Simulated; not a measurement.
# O6Tl6F2C2, LDA: a self-consistent calculation at fixed positions

Program: an electronic-structure code (development build), plane waves with its own PAW datasets. The cell is a slab in vacuum. It was generated, and needn't be a real material.

## Input

Lengths are in Å, energies in eV and positions fractional. Keys for the starting density, mixing and convergence are left out.

```yaml
crystal:
  lattice:
    - [7.63521, 0.0, 0.0]
    - [3.99927, 8.869503, 0.0]
    - [0.0, 0.0, 19.08133185]
  atoms:
    - { symbol: O, position: [0.695834, 0.524977, 0.39682323] }
    - { symbol: O, position: [0.208094, 0.735412, 0.516028] }
    - { symbol: O, position: [0.709743, 0.347657, 0.4702738] }
    - { symbol: O, position: [0.140944, 0.936049, 0.43526837] }
    - { symbol: O, position: [0.939349, 0.419041, 0.44578685] }
    - { symbol: O, position: [0.893979, 0.860821, 0.4599244] }
    - { symbol: Tl, position: [0.086125, 0.196607, 0.53393735] }
    - { symbol: Tl, position: [0.514785, 0.53863, 0.60317677] }
    - { symbol: Tl, position: [0.638713, 0.117631, 0.56988815] }
    - { symbol: Tl, position: [0.973367, 0.627484, 0.56977241] }
    - { symbol: F, position: [0.426246, 0.145928, 0.45213538] }
    - { symbol: F, position: [0.303039, 0.373659, 0.57154498] }
    - { symbol: C, position: [0.764665, 0.43213, 0.43533563] }
    - { symbol: C, position: [0.069015, 0.836982, 0.47146764] }
    - { symbol: Tl, position: [0.357453, 0.434165, 0.43218258] }
    - { symbol: Tl, position: [0.496839, 0.833503, 0.46811157] }
kpoints:
  mp_grid: { grid: [3, 2, 1], shift: [0.0, 0.0, 0.0] }
magnetization:
  spin_polarized: false
scf:
  occupations: { method: fermi_dirac }
hamiltonian:
  pseudopotentials: { kind: paw }
  xc: lda
basis:
  ecutwfc: 420
efield:
  axis: 3
  dipole_correction: true
  amplitude: -0.268
```

## Result

- Free energy: -72275.5087 eV per cell, -4517.2193 eV per atom (its zero depends on the PAW datasets)
- Energy extrapolated to zero smearing: -72275.4628 eV per cell
- Valence electrons: 136
- k-points at the start of the run: 4
- Spin: not polarised

Electrons near each atom are the smooth valence density's integral over a sphere (radii in Å: O 0.95, Tl 1.40, F 0.96, C 1.06). The spheres may overlap, only waves up to 11 Å⁻¹ are summed, and the values aren't ionic charges.

| Atom | Electrons |
|---|---|
| O 1 | 6.16 |
| O 2 | 5.70 |
| O 3 | 5.92 |
| O 4 | 5.60 |
| O 5 | 5.83 |
| O 6 | 5.82 |
| Tl 7 | 11.09 |
| Tl 8 | 11.08 |
| Tl 9 | 11.07 |
| Tl 10 | 11.10 |
| F 11 | 6.56 |
| F 12 | 6.58 |
| C 13 | 6.88 |
| C 14 | 5.05 |
| Tl 15 | 11.11 |
| Tl 16 | 11.08 |

Long-wave Fourier components of the smooth valence density, as its integral over the cell times exp(-iG·r), in electrons:

| h k l | d, Å | Re | Im |
|---|---|---|---|
| 0 0 1 | 19.081 | -124 | 1.97 |
| 0 0 2 | 9.541 | 91.1 | -1.25 |
| 0 1 0 | 8.870 | -19.6 | -5.32 |
| 0 1 1 | 8.043 | 16.1 | 2.65 |
| 0 1 -1 | 8.043 | 13.8 | 7.19 |
| 1 1 0 | 7.065 | 5.39 | 4.80 |
| 1 0 0 | 6.960 | -8.90 | -4.15 |
| 1 1 1 | 6.625 | -12.1 | -4.60 |
| 1 1 -1 | 6.625 | 4.47 | -3.98 |
| 1 0 1 | 6.539 | 6.58 | 4.31 |
| 1 0 -1 | 6.539 | 5.89 | 5.51 |
| 0 1 2 | 6.496 | -5.58 | -0.25 |
| 0 1 -2 | 6.496 | -0.55 | -7.00 |
| 0 0 3 | 6.360 | -49.4 | -2.96 |

This state isn't known to be the ground state.
